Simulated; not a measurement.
# F6NiSn, r2SCAN: a self-consistent calculation at fixed positions

Program: an electronic-structure code (development build), plane waves with its own PAW datasets. The cell is a known structure type with other elements put in, then strained and with its atoms displaced. It was generated, and needn't be a real material.

## Input

Lengths are in Å, energies in eV and positions fractional. Keys for the starting density, mixing and convergence are left out.

```yaml
crystal:
  lattice:
    - [2.401671, 4.243419, -0.092661]
    - [-2.575582, 4.343827, 0.028388]
    - [-2.626312, 1.448086, 4.483825]
  atoms:
    - { symbol: F, position: [0.431095, 0.550717, 0.249288] }
    - { symbol: F, position: [0.013899, 0.181446, 0.256711] }
    - { symbol: F, position: [0.803329, 0.757323, 0.257364] }
    - { symbol: F, position: [0.562577, 0.467134, 0.741977] }
    - { symbol: F, position: [0.968935, 0.831006, 0.748885] }
    - { symbol: F, position: [0.198562, 0.223735, 0.748314] }
    - { symbol: Ni, position: [0.4832, 0.013959, 0.489782] }
    - { symbol: Sn, position: [0.992606, 0.009154, 0.992453] }
kpoints:
  mp_grid: { grid: [5, 5, 4], shift: [0.0, 0.0, 0.5] }
magnetization:
  spin_polarized: true
scf:
  occupations: { method: fermi_dirac }
hamiltonian:
  pseudopotentials: { kind: paw }
  xc: r2scan
basis:
  ecutwfc: 500
```

## Result

- Free energy: -16743.5495 eV per cell, -2092.9437 eV per atom (its zero depends on the PAW datasets)
- Energy extrapolated to zero smearing: -16743.5495 eV per cell
- Valence electrons: 74
- k-points at the start of the run: 50
- Spin: collinear
- Total spin moment of the cell: about 2.0 μB

Electrons near each atom are the smooth valence density's integral over a sphere (radii in Å: F 0.96, Ni 1.38, Sn 1.40). The spheres may overlap, only waves up to 11 Å⁻¹ are summed, and the values aren't ionic charges. The spin moments are the program's own, from other spheres that don't overlap.

| Atom | Electrons | Spin moment, μB |
|---|---|---|
| F 1 | 6.77 | 0.03 |
| F 2 | 6.74 | 0.04 |
| F 3 | 6.74 | 0.03 |
| F 4 | 6.78 | 0.03 |
| F 5 | 6.76 | 0.03 |
| F 6 | 6.78 | 0.03 |
| Ni 7 | 16.68 | 1.76 |
| Sn 8 | 13.12 | 0.00 |

Long-wave Fourier components of the smooth valence density, as the integral over the cell of the density times exp(-iG·r), in electrons:

| h k l | d, Å | Re | Im |
|---|---|---|---|
| 0 0 1 | 4.430 | -5.95 | -0.50 |
| 0 1 1 | 4.203 | -0.43 | 1.31 |
| 1 1 0 | 4.103 | -0.08 | -1.35 |
| 1 0 0 | 3.970 | -0.16 | -0.70 |
| 1 0 -1 | 3.650 | 18.5 | 0.52 |
| 0 1 0 | 3.599 | 18.4 | -1.24 |
| 1 1 1 | 3.578 | 18.7 | 1.71 |
| 0 1 2 | 2.692 | 23.9 | 1.07 |
| 1 1 -1 | 2.648 | 23.5 | -0.88 |
| 1 0 1 | 2.551 | 23.0 | 2.29 |
| 1 2 1 | 2.524 | 5.36 | -0.80 |
| 1 -1 -1 | 2.485 | 6.42 | 0.67 |
| 2 1 0 | 2.436 | 5.65 | 1.67 |
| 1 0 -2 | 2.302 | -8.71 | -1.20 |

This state isn't known to be the ground state.
